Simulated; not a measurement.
# S4Tl3Ta, BLYP: a self-consistent calculation at fixed positions

Program: an electronic-structure code (development build), plane waves with its own PAW datasets. The cell is strained, with displaced atoms. It was generated, and needn't be a real material.

## Input

Lengths are in Å, energies in eV and positions fractional. Keys for the starting density, mixing and convergence are left out.

```yaml
crystal:
  lattice:
    - [-4.109058, 4.105971, 4.016475]
    - [3.84168, -3.918875, 3.562001]
    - [3.966126, 3.775944, -3.829379]
  atoms:
    - { symbol: S, position: [0.325728, 0.35684, 0.35751] }
    - { symbol: S, position: [0.629381, 0.995264, 0.012838] }
    - { symbol: S, position: [0.017617, 0.001901, 0.652791] }
    - { symbol: S, position: [0.988771, 0.605259, 0.962866] }
    - { symbol: Tl, position: [0.073015, 0.519858, 0.520617] }
    - { symbol: Tl, position: [0.468011, 0.925607, 0.448292] }
    - { symbol: Tl, position: [0.479306, 0.490872, 0.986097] }
    - { symbol: Ta, position: [0.998251, 0.017754, 0.012407] }
kpoints:
  mp_grid: { grid: [3, 4, 4], shift: [0.0, 0.5, 0.5] }
magnetization:
  spin_polarized: false
scf:
  occupations: { method: fermi_dirac }
  lower_state_search: "off"
hamiltonian:
  pseudopotentials: { kind: paw }
  xc: blyp
basis:
  ecutwfc: 420
```

## Result

- Free energy: -48003.5260 eV per cell, -6000.4407 eV per atom (its zero depends on the PAW datasets)
- Energy extrapolated to zero smearing: -48003.5258 eV per cell
- Valence electrons: 76
- k-points at the start of the run: 24
- Spin: not polarised

Electrons near each atom are the smooth valence density's integral over a sphere (radii in Å: S 1.32, Tl 1.40, Ta 1.40). The spheres may overlap, only waves up to 11 Å⁻¹ are summed, and the values aren't ionic charges.

| Atom | Electrons |
|---|---|
| S 1 | 5.45 |
| S 2 | 5.21 |
| S 3 | 5.26 |
| S 4 | 5.18 |
| Tl 5 | 11.20 |
| Tl 6 | 11.15 |
| Tl 7 | 11.18 |
| Ta 8 | 11.08 |

Long-wave Fourier components of the smooth valence density, as the integral over the cell of the density times exp(-iG·r), in electrons:

| h k l | d, Å | Re | Im |
|---|---|---|---|
| 1 -1 0 | 5.633 | 3.26 | 9.01 |
| 1 0 -1 | 5.620 | 2.85 | 2.31 |
| 1 0 0 | 5.583 | 3.10 | -8.89 |
| 0 0 1 | 5.445 | 4.05 | -0.92 |
| 0 1 -1 | 5.330 | 3.51 | -1.07 |
| 0 1 0 | 5.249 | 1.41 | 3.51 |
| 1 -1 1 | 3.936 | 25.5 | -1.83 |
| 1 -1 -1 | 3.895 | 21.1 | -4.70 |
| 1 1 -1 | 3.779 | 22.8 | -1.15 |
| 2 -1 0 | 3.317 | 1.64 | -4.69 |
| 2 -1 -1 | 3.312 | -3.67 | -7.00 |
| 2 0 -1 | 3.266 | 1.65 | -1.67 |
| 1 0 -2 | 3.183 | -2.65 | 8.67 |
| 1 0 1 | 3.163 | -1.78 | 14.0 |

This state isn't known to be the ground state.
